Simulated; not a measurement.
# Pd3Sb2, r2SCAN with spin-orbit coupling: a self-consistent calculation at fixed positions

Program: an electronic-structure code (development build), plane waves with its own PAW datasets. The cell is a known structure type with other elements put in, at an estimated volume. It was generated, and needn't be a real material.

## Input

Lengths are in Å, energies in eV and positions fractional. Keys for the starting density, mixing and convergence are left out.

```yaml
crystal:
  lattice:
    - [2.273273, 3.937421, 0.0]
    - [-2.273273, 3.937421, 0.0]
    - [0.0, 0.0, 7.187183]
  atoms:
    - { symbol: Pd, position: [0.0, 0.0, 0.0], spin: 1, spin_axis: [0.0, 0.0, 1.0] }
    - { symbol: Sb, position: [0.3333, 0.3334, 0.235] }
    - { symbol: Sb, position: [0.6667, 0.6666, 0.765] }
    - { symbol: Pd, position: [0.3333, 0.3334, 0.63], spin: 1, spin_axis: [0.0, 0.0, 1.0] }
    - { symbol: Pd, position: [0.6667, 0.6666, 0.37], spin: 1, spin_axis: [0.0, 0.0, 1.0] }
kpoints:
  mp_grid: { grid: [5, 5, 3], shift: [0.0, 0.0, 0.0] }
magnetization:
  noncollinear: true
  spin_orbit: true
scf:
  occupations: { method: fermi_dirac, width: 0.0617 }
hamiltonian:
  pseudopotentials: { kind: paw_fr }
  xc: r2scan
basis:
  ecutwfc: 500
```

## Result

- Free energy: -33911.8449 eV per cell, -6782.3690 eV per atom (its zero depends on the PAW datasets)
- Energy extrapolated to zero smearing: -33911.8185 eV per cell
- Valence electrons: 84
- k-points at the start of the run: 24
- Spin: spinor wavefunctions, with every site's spin moment under 0.01 μB

Electrons near each atom are the smooth valence density's integral over a sphere (radii in Å: Pd 1.40, Sb 1.40). The spheres may overlap, only waves up to 11 Å⁻¹ are summed, and the values aren't ionic charges.

| Atom | Electrons |
|---|---|
| Pd 1 | 16.97 |
| Sb 2 | 12.95 |
| Sb 3 | 12.95 |
| Pd 4 | 17.13 |
| Pd 5 | 17.13 |

Long-wave Fourier components of the smooth valence density, as its integral over the cell times exp(-iG·r), in electrons:

| h k l | d, Å | Re | Im |
|---|---|---|---|
| 0 0 1 | 7.187 | -3.61 | 0.00 |
| 0 1 0 | 3.937 | -10.6 | 0.00 |
| 1 0 0 | 3.937 | -10.6 | 0.00 |
| 1 1 0 | 3.937 | -10.6 | 0.00 |
| 0 0 2 | 3.594 | -8.24 | 0.00 |
| 0 1 1 | 3.453 | 20.1 | 0.00 |
| 0 1 -1 | 3.453 | 21.4 | 0.00 |
| 1 0 1 | 3.453 | 20.1 | 0.00 |
| 1 0 -1 | 3.453 | 21.4 | 0.00 |
| 1 1 1 | 3.453 | 21.4 | 0.00 |
| 1 1 -1 | 3.453 | 20.1 | 0.00 |
| 0 1 2 | 2.654 | -1.72 | 0.00 |
| 0 1 -2 | 2.654 | 39.6 | 0.00 |
| 1 0 2 | 2.654 | -1.74 | 0.00 |

This state isn't known to be the ground state.
